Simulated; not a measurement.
# LaPd, a composed functional: a self-consistent calculation at fixed positions

Program: an electronic-structure code (development build), plane waves with its own PAW datasets. The cell is a known structure type with other elements put in, at an estimated volume. It was generated, and needn't be a real material.

## Input

Lengths are in Å, energies in eV and positions fractional. Keys for the starting density, mixing and convergence are left out.

```yaml
crystal:
  lattice:
    - [3.76520873, 0.0, 0.0]
    - [0.0, 3.76520873, 0.0]
    - [0.0, 0.0, 3.76520873]
  atoms:
    - { symbol: La, position: [0.5, 0.5, 0.5] }
    - { symbol: Pd, position: [0.0, 0.0, 0.0], spin: 0.7 }
  symmetry: { detect: false, time_reversal: true }
kpoints:
  mp_grid: { grid: [5, 5, 5], shift: [0, 0, 0] }
magnetization:
  spin_polarized: true
scf:
  occupations: { method: gaussian, width: 0.1164 }
hamiltonian:
  pseudopotentials: { kind: paw }
  xc:
    exchange: pbe
    correlation: pbe
    exx: { coeff: 0.486, omega: 0.26 }
basis:
  ecutwfc: 420
```

## Result

- Free energy: -13238.2372 eV per cell, -6619.1186 eV per atom (its zero depends on the PAW datasets)
- Energy extrapolated to zero smearing: -13238.2325 eV per cell
- Valence electrons: 29
- k-points at the start of the run: 63
- Spin: collinear
- Total spin moment of the cell: about 0.5 μB

Electrons near each atom are the smooth valence density's integral over a sphere (radii in Å: La 1.40, Pd 1.40). The spheres may overlap, only waves up to 11 Å⁻¹ are summed, and the values aren't ionic charges. The spin moments are the program's own, from other spheres that don't overlap.

| Atom | Electrons | Spin moment, μB |
|---|---|---|
| La 1 | 8.07 | 0.13 |
| Pd 2 | 17.32 | 0.10 |

Long-wave Fourier components of the smooth valence density, as the integral over the cell of the density times exp(-iG·r), in electrons:

| h k l | d, Å | Re | Im |
|---|---|---|---|
| 0 0 1 | 3.765 | 8.28 | 0.00 |
| 0 1 0 | 3.765 | 8.28 | 0.00 |
| 1 0 0 | 3.765 | 8.28 | 0.00 |
| 0 1 1 | 2.662 | 13.7 | 0.00 |
| 0 1 -1 | 2.662 | 13.7 | 0.00 |
| 1 0 1 | 2.662 | 13.7 | 0.00 |
| 1 0 -1 | 2.662 | 13.7 | 0.00 |
| 1 1 0 | 2.662 | 13.7 | 0.00 |
| 1 -1 0 | 2.662 | 13.7 | 0.00 |
| 1 1 1 | 2.174 | 6.31 | 0.00 |
| 1 1 -1 | 2.174 | 6.31 | 0.00 |
| 1 -1 1 | 2.174 | 6.31 | 0.00 |
| 1 -1 -1 | 2.174 | 6.31 | 0.00 |
| 0 0 2 | 1.883 | 7.76 | 0.00 |

This state isn't known to be the ground state.
